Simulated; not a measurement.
# Cs2Tm2Zn2Te6, a composed functional: a self-consistent calculation at fixed positions

Program: an electronic-structure code (development build), plane waves with its own PAW datasets. The cell is strained, with displaced atoms. It was generated, and needn't be a real material.

## Input

Lengths are in Å, energies in eV and positions fractional. Keys for the starting density, mixing and convergence are left out.

```yaml
crystal:
  lattice:
    - [4.21233, -0.020161, 0.170998]
    - [2.144918, -8.215755, 0.22397]
    - [-0.452983, 0.190832, -11.182687]
  atoms:
    - { symbol: Cs, position: [0.731671, 0.502255, 0.743876] }
    - { symbol: Cs, position: [0.241517, 0.482933, 0.24136] }
    - { symbol: Tm, position: [0.006419, 0.995958, 0.989895] }
    - { symbol: Tm, position: [0.008394, 0.010127, 0.507967] }
    - { symbol: Zn, position: [0.473508, 0.074923, 0.749945] }
    - { symbol: Zn, position: [0.541022, 0.926276, 0.249738] }
    - { symbol: Te, position: [0.401135, 0.241274, 0.943508] }
    - { symbol: Te, position: [0.590275, 0.768052, 0.436596] }
    - { symbol: Te, position: [0.60192, 0.742102, 0.057077] }
    - { symbol: Te, position: [0.362585, 0.251421, 0.550261] }
    - { symbol: Te, position: [0.032422, 0.885117, 0.751363] }
    - { symbol: Te, position: [0.947769, 0.109133, 0.250177] }
kpoints:
  mp_grid: { grid: [5, 3, 2], shift: [0.5, 0.0, 0.5] }
magnetization:
  spin_polarized: false
scf:
  occupations: { method: cold, width: 0.04 }
  lower_state_search: "off"
hamiltonian:
  pseudopotentials: { kind: paw }
  xc:
    exchange: { pbe: { weight: 1.0, kappa: 0.74, mu: 0.2237 } }
    correlation: lda
basis:
  ecutwfc: 420
```

## Result

- Free energy: -86429.0267 eV per cell, -7202.4189 eV per atom (its zero depends on the PAW datasets)
- Energy extrapolated to zero smearing: -86429.0290 eV per cell
- Valence electrons: 184
- k-points at the start of the run: 15
- Spin: not polarised

Electrons near each atom are the smooth valence density's integral over a sphere (radii in Å: Cs 1.40, Tm 1.40, Zn 1.40, Te 1.40). The spheres may overlap, only waves up to 11 Å⁻¹ are summed, and the values aren't ionic charges.

| Atom | Electrons |
|---|---|
| Cs 1 | 6.72 |
| Cs 2 | 6.73 |
| Tm 3 | 20.99 |
| Tm 4 | 21.00 |
| Zn 5 | 11.43 |
| Zn 6 | 11.47 |
| Te 7 | 14.31 |
| Te 8 | 14.32 |
| Te 9 | 14.27 |
| Te 10 | 14.30 |
| Te 11 | 14.38 |
| Te 12 | 14.36 |

Long-wave Fourier components of the smooth valence density, as its integral over the cell times exp(-iG·r), in electrons:

| h k l | d, Å | Re | Im |
|---|---|---|---|
| 0 0 1 | 11.150 | 0.27 | 1.26 |
| 0 1 0 | 8.202 | 72.2 | -1.27 |
| 0 1 -1 | 6.715 | -11.9 | 0.59 |
| 0 1 1 | 6.504 | 9.23 | 4.17 |
| 0 0 2 | 5.575 | 20.2 | 1.21 |
| 0 1 -2 | 4.684 | 12.8 | -5.61 |
| 0 1 2 | 4.541 | 12.0 | 1.64 |
| 0 2 0 | 4.101 | 14.3 | -0.05 |
| 1 1 0 | 4.078 | 8.36 | -1.82 |
| 1 0 0 | 4.063 | 3.28 | -1.88 |
| 1 1 -1 | 3.942 | 20.1 | 0.29 |
| 1 0 -1 | 3.906 | -12.2 | -0.34 |
| 0 2 -1 | 3.891 | 5.26 | -3.48 |
| 0 2 1 | 3.808 | -5.12 | 0.58 |

This state isn't known to be the ground state.
